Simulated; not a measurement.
# Ni4Si4F6TiK2, PBE: a self-consistent calculation at fixed positions

Program: an electronic-structure code (development build), plane waves with its own PAW datasets. The cell is a stack of two films. It was generated, and needn't be a real material.

## Input

Lengths are in Å, energies in eV and positions fractional. Keys for the starting density, mixing and convergence are left out.

```yaml
crystal:
  lattice:
    - [5.14388, 0.000639, -0.000157]
    - [0.000697, 5.611041, 0.001296]
    - [-0.000257, 0.001938, 8.400791]
  atoms:
    - { symbol: Ni, position: [0.064049, 0.713252, 0.298585] }
    - { symbol: Ni, position: [0.690949, 0.679753, 0.098317] }
    - { symbol: Ni, position: [0.544354, 0.197263, 0.092822] }
    - { symbol: Ni, position: [0.190106, 0.208757, 0.304862] }
    - { symbol: Si, position: [0.466977, 0.898535, 0.287475] }
    - { symbol: Si, position: [0.289717, 0.50633, 0.094844] }
    - { symbol: Si, position: [0.966347, 0.012094, 0.093874] }
    - { symbol: Si, position: [0.781922, 0.402326, 0.303392] }
    - { symbol: F, position: [0.49822, 0.624441, 0.468703] }
    - { symbol: F, position: [0.474035, 0.386455, 0.722703] }
    - { symbol: F, position: [0.487079, 0.153, 0.464991] }
    - { symbol: F, position: [0.023972, 0.147812, 0.637437] }
    - { symbol: F, position: [0.985522, 0.63121, 0.635485] }
    - { symbol: F, position: [0.986825, 0.88569, 0.919039] }
    - { symbol: Ti, position: [0.250619, 0.392446, 0.557883] }
    - { symbol: K, position: [0.934716, 0.382607, 0.909585] }
    - { symbol: K, position: [0.538476, 0.904375, 0.724289] }
kpoints:
  mp_grid: { grid: [4, 3, 2], shift: [0.0, 0.5, 0.0] }
magnetization:
  spin_polarized: false
scf:
  occupations: { method: fermi_dirac }
  lower_state_search: "off"
hamiltonian:
  pseudopotentials: { kind: paw }
  xc: pbe
basis:
  ecutwfc: 420
```

## Result

- Free energy: -36330.7213 eV per cell, -2137.1013 eV per atom (its zero depends on the PAW datasets)
- Energy extrapolated to zero smearing: -36330.6180 eV per cell
- Valence electrons: 160
- k-points at the start of the run: 14
- Spin: not polarised

Electrons near each atom are the smooth valence density's integral over a sphere (radii in Å: Ni 1.38, Si 1.40, F 0.96, Ti 1.40, K 1.40). The spheres may overlap, only waves up to 11 Å⁻¹ are summed, and the values aren't ionic charges.

| Atom | Electrons |
|---|---|
| Ni 1 | 17.85 |
| Ni 2 | 17.95 |
| Ni 3 | 17.95 |
| Ni 4 | 18.08 |
| Si 5 | 3.53 |
| Si 6 | 3.58 |
| Si 7 | 4.48 |
| Si 8 | 3.32 |
| F 9 | 6.73 |
| F 10 | 6.75 |
| F 11 | 6.77 |
| F 12 | 6.70 |
| F 13 | 6.67 |
| F 14 | 6.79 |
| Ti 15 | 11.88 |
| K 16 | 8.15 |
| K 17 | 7.83 |

Long-wave Fourier components of the smooth valence density, as its integral over the cell times exp(-iG·r), in electrons:

| h k l | d, Å | Re | Im |
|---|---|---|---|
| 0 0 1 | 8.401 | -0.88 | -28.8 |
| 0 1 0 | 5.611 | -10.0 | -8.86 |
| 1 0 0 | 5.144 | -0.93 | -8.46 |
| 0 1 1 | 4.667 | 9.75 | 4.25 |
| 0 1 -1 | 4.665 | 3.22 | 7.62 |
| 1 0 -1 | 4.387 | 1.45 | 33.1 |
| 1 0 1 | 4.387 | -12.5 | 31.1 |
| 0 0 2 | 4.200 | -5.42 | -18.4 |
| 1 1 0 | 3.792 | -25.2 | 16.0 |
| 1 -1 0 | 3.791 | 18.8 | -16.9 |
| 1 1 1 | 3.457 | 6.21 | 8.04 |
| 1 -1 -1 | 3.456 | 16.1 | -7.03 |
| 1 1 -1 | 3.456 | -0.23 | -12.8 |
| 1 -1 1 | 3.455 | -20.8 | -17.4 |

This state isn't known to be the ground state.
